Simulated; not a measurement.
# Th, a composed functional: a self-consistent calculation at fixed positions

Program: an electronic-structure code (development build), plane waves with its own PAW datasets. The cell is a known structure type with other elements put in, at an estimated volume. It was generated, and needn't be a real material.

## Input

Lengths are in Å, energies in eV and positions fractional. Keys for the starting density, mixing and convergence are left out.

```yaml
crystal:
  lattice:
    - [-2.175964, 2.175964, 2.175964]
    - [2.175964, -2.175964, 2.175964]
    - [2.175964, 2.175964, -2.175964]
  atoms:
    - { symbol: Th, position: [0.0, 0.0, 0.0] }
kpoints:
  mp_grid: { grid: [6, 6, 6], shift: [0.0, 0.0, 0.0] }
magnetization:
  spin_polarized: false
scf:
  occupations: { method: fermi_dirac }
  lower_state_search: "off"
hamiltonian:
  pseudopotentials: { kind: paw }
  xc: { exchange: rpbe, correlation: pbe }
basis:
  ecutwfc: 420
```

## Result

- Free energy: -13251.4762 eV per cell, -13251.4762 eV per atom (its zero depends on the PAW datasets)
- Energy extrapolated to zero smearing: -13251.4341 eV per cell
- Valence electrons: 12
- k-points at the start of the run: 16
- Spin: not polarised

Electrons near each atom are the smooth valence density's integral over a sphere (radii in Å: Th 1.40). The spheres may overlap, only waves up to 11 Å⁻¹ are summed, and the values aren't ionic charges.

| Atom | Electrons |
|---|---|
| Th 1 | 8.46 |

Long-wave Fourier components of the smooth valence density, as its integral over the cell times exp(-iG·r), in electrons:

| h k l | d, Å | Re | Im |
|---|---|---|---|
| 0 0 1 | 3.077 | 3.90 | 0.00 |
| 0 1 0 | 3.077 | 3.90 | 0.00 |
| 0 1 -1 | 3.077 | 3.90 | 0.00 |
| 1 0 0 | 3.077 | 3.90 | 0.00 |
| 1 0 -1 | 3.077 | 3.90 | 0.00 |
| 1 -1 0 | 3.077 | 3.90 | 0.00 |
| 1 1 -1 | 2.176 | 1.56 | 0.00 |
| 1 -1 1 | 2.176 | 1.56 | 0.00 |
| 1 -1 -1 | 2.176 | 1.56 | 0.00 |
| 0 1 1 | 1.777 | 0.46 | 0.00 |
| 0 1 -2 | 1.777 | 0.46 | 0.00 |
| 0 2 -1 | 1.777 | 0.46 | 0.00 |
| 1 0 1 | 1.777 | 0.46 | 0.00 |
| 1 0 -2 | 1.777 | 0.46 | 0.00 |

This state isn't known to be the ground state.
